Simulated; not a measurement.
# Na2Fe2O4, CAM-B3LYP: a self-consistent calculation at fixed positions

Program: an electronic-structure code (development build), plane waves with its own PAW datasets. The cell is strained, with displaced atoms. It was generated, and needn't be a real material.

## Input

Lengths are in Å, energies in eV and positions fractional. Keys for the starting density, mixing and convergence are left out.

```yaml
crystal:
  lattice:
    - [0.832922, -1.32297, -2.668642]
    - [-0.771859, 4.260962, -2.566506]
    - [4.743189, 2.803952, -0.007806]
  atoms:
    - { symbol: Na, position: [0.995337, 0.000353, 0.009538] }
    - { symbol: Na, position: [0.516599, 0.507589, 0.972683] }
    - { symbol: Fe, position: [0.527314, 0.001425, 0.484451] }
    - { symbol: Fe, position: [0.028361, 0.481788, 0.504469] }
    - { symbol: O, position: [0.518859, 0.288889, 0.66252] }
    - { symbol: O, position: [0.990161, 0.781021, 0.667929] }
    - { symbol: O, position: [0.991287, 0.245286, 0.342644] }
    - { symbol: O, position: [0.466787, 0.715263, 0.341588] }
kpoints:
  mp_grid: { grid: [4, 3, 2], shift: [0, 0, 0] }
magnetization:
  spin_polarized: false
scf:
  occupations: { method: fermi_dirac, width: 0.0403 }
hamiltonian:
  pseudopotentials: { kind: paw }
  xc: cam_b3lyp
basis:
  ecutwfc: 420
```

## Result

The hybrid ran on the mesh above. Its free energy and density were then corrected to a 6×4×4 mesh, by adding the change that a BLYP run showed between the two meshes.

- Free energy: -14227.3247 eV per cell, -1778.4156 eV per atom (its zero depends on the PAW datasets)
- Valence electrons: 74
- k-points at the start of the run: 14
- Spin: not polarised

Electrons near each atom are the smooth valence density's integral over a sphere (radii in Å: Na 1.40, Fe 1.40, O 0.95). The spheres may overlap, only waves up to 11 Å⁻¹ are summed, and the values aren't ionic charges.

| Atom | Electrons |
|---|---|
| Na 1 | 8.38 |
| Na 2 | 8.46 |
| Fe 3 | 16.74 |
| Fe 4 | 17.32 |
| O 5 | 5.81 |
| O 6 | 5.77 |
| O 7 | 5.82 |
| O 8 | 5.80 |

Long-wave Fourier components of the smooth valence density, as its integral over the cell times exp(-iG·r), in electrons:

| h k l | d, Å | Re | Im |
|---|---|---|---|
| 0 0 1 | 5.257 | -24.0 | 0.22 |
| 0 1 0 | 4.800 | -1.05 | -1.27 |
| 0 1 1 | 4.231 | 0.42 | -0.59 |
| 0 1 -1 | 3.111 | 0.74 | 4.38 |
| 1 0 0 | 3.091 | -0.17 | 0.98 |
| 1 0 1 | 2.670 | -0.80 | 0.78 |
| 0 1 2 | 2.666 | 0.52 | -2.06 |
| 1 0 -1 | 2.659 | 1.35 | 0.89 |
| 1 1 0 | 2.639 | -4.17 | 1.92 |
| 0 0 2 | 2.628 | 25.2 | 3.19 |
| 1 -1 0 | 2.560 | -6.06 | 4.52 |
| 1 1 1 | 2.536 | 17.6 | -1.60 |
| 0 2 1 | 2.482 | -4.47 | -3.30 |
| 1 -1 -1 | 2.457 | 17.5 | -7.74 |

This state isn't known to be the ground state.
